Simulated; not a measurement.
# Eu2Si4Al4, PBE: a self-consistent calculation at fixed positions

Program: an electronic-structure code (development build), plane waves with its own PAW datasets. The cell is a slab in vacuum. It was generated, and needn't be a real material.

## Input

Lengths are in Å, energies in eV and positions fractional. Keys for the starting density, mixing and convergence are left out.

```yaml
crystal:
  lattice:
    - [4.304783, 0.0, 0.0]
    - [0.008464, 7.371797, 0.0]
    - [0.0, 0.0, 23.5464329]
  atoms:
    - { symbol: Eu, position: [0.762536, 0.950827, 0.42464769] }
    - { symbol: Eu, position: [0.180619, 0.059965, 0.57657314] }
    - { symbol: Si, position: [0.157578, 0.290265, 0.4626979] }
    - { symbol: Si, position: [0.755081, 0.244875, 0.63901114] }
    - { symbol: Si, position: [0.226904, 0.773344, 0.36098886] }
    - { symbol: Si, position: [0.717264, 0.697938, 0.52266927] }
    - { symbol: Al, position: [0.179132, 0.608554, 0.47142081] }
    - { symbol: Al, position: [0.694145, 0.613515, 0.62557574] }
    - { symbol: Al, position: [0.174376, 0.361372, 0.36644166] }
    - { symbol: Al, position: [0.777927, 0.394769, 0.5290371] }
kpoints:
  mp_grid: { grid: [4, 3, 1], shift: [0.0, 0.5, 0.0] }
magnetization:
  spin_polarized: false
scf:
  occupations: { method: gaussian, width: 0.0779 }
  lower_state_search: "off"
hamiltonian:
  pseudopotentials: { kind: paw }
  xc: pbe
efield:
  axis: 3
  dipole_correction: true
basis:
  ecutwfc: 420
```

## Result

- Free energy: -22207.2777 eV per cell, -2220.7278 eV per atom (its zero depends on the PAW datasets)
- Energy extrapolated to zero smearing: -22207.2101 eV per cell
- Valence electrons: 62
- k-points at the start of the run: 7
- Spin: not polarised

Electrons near each atom are the smooth valence density's integral over a sphere (radii in Å: Eu 1.40, Si 1.40, Al 1.40). The spheres may overlap, only waves up to 11 Å⁻¹ are summed, and the values aren't ionic charges.

| Atom | Electrons |
|---|---|
| Eu 1 | 14.72 |
| Eu 2 | 14.71 |
| Si 3 | 3.49 |
| Si 4 | 3.00 |
| Si 5 | 2.91 |
| Si 6 | 3.52 |
| Al 7 | 2.17 |
| Al 8 | 1.77 |
| Al 9 | 1.79 |
| Al 10 | 2.24 |

Long-wave Fourier components of the smooth valence density, as its integral over the cell times exp(-iG·r), in electrons:

| h k l | d, Å | Re | Im |
|---|---|---|---|
| 0 0 1 | 23.546 | -52.3 | -0.34 |
| 0 0 2 | 11.773 | 29.0 | 0.47 |
| 0 0 3 | 7.849 | -4.61 | -0.47 |
| 0 1 0 | 7.372 | 20.2 | -1.31 |
| 0 1 1 | 7.035 | -11.1 | 0.51 |
| 0 1 -1 | 7.035 | -24.6 | 1.41 |
| 0 1 2 | 6.248 | 1.17 | 0.54 |
| 0 1 -2 | 6.248 | 21.0 | -0.84 |
| 0 0 4 | 5.887 | -11.4 | 0.58 |
| 0 1 3 | 5.373 | 7.42 | -1.31 |
| 0 1 -3 | 5.373 | -10.0 | 0.00 |
| 0 0 5 | 4.709 | 17.6 | -0.86 |
| 0 1 4 | 4.600 | -14.0 | 1.61 |
| 0 1 -4 | 4.600 | -4.20 | 0.69 |

This state isn't known to be the ground state.
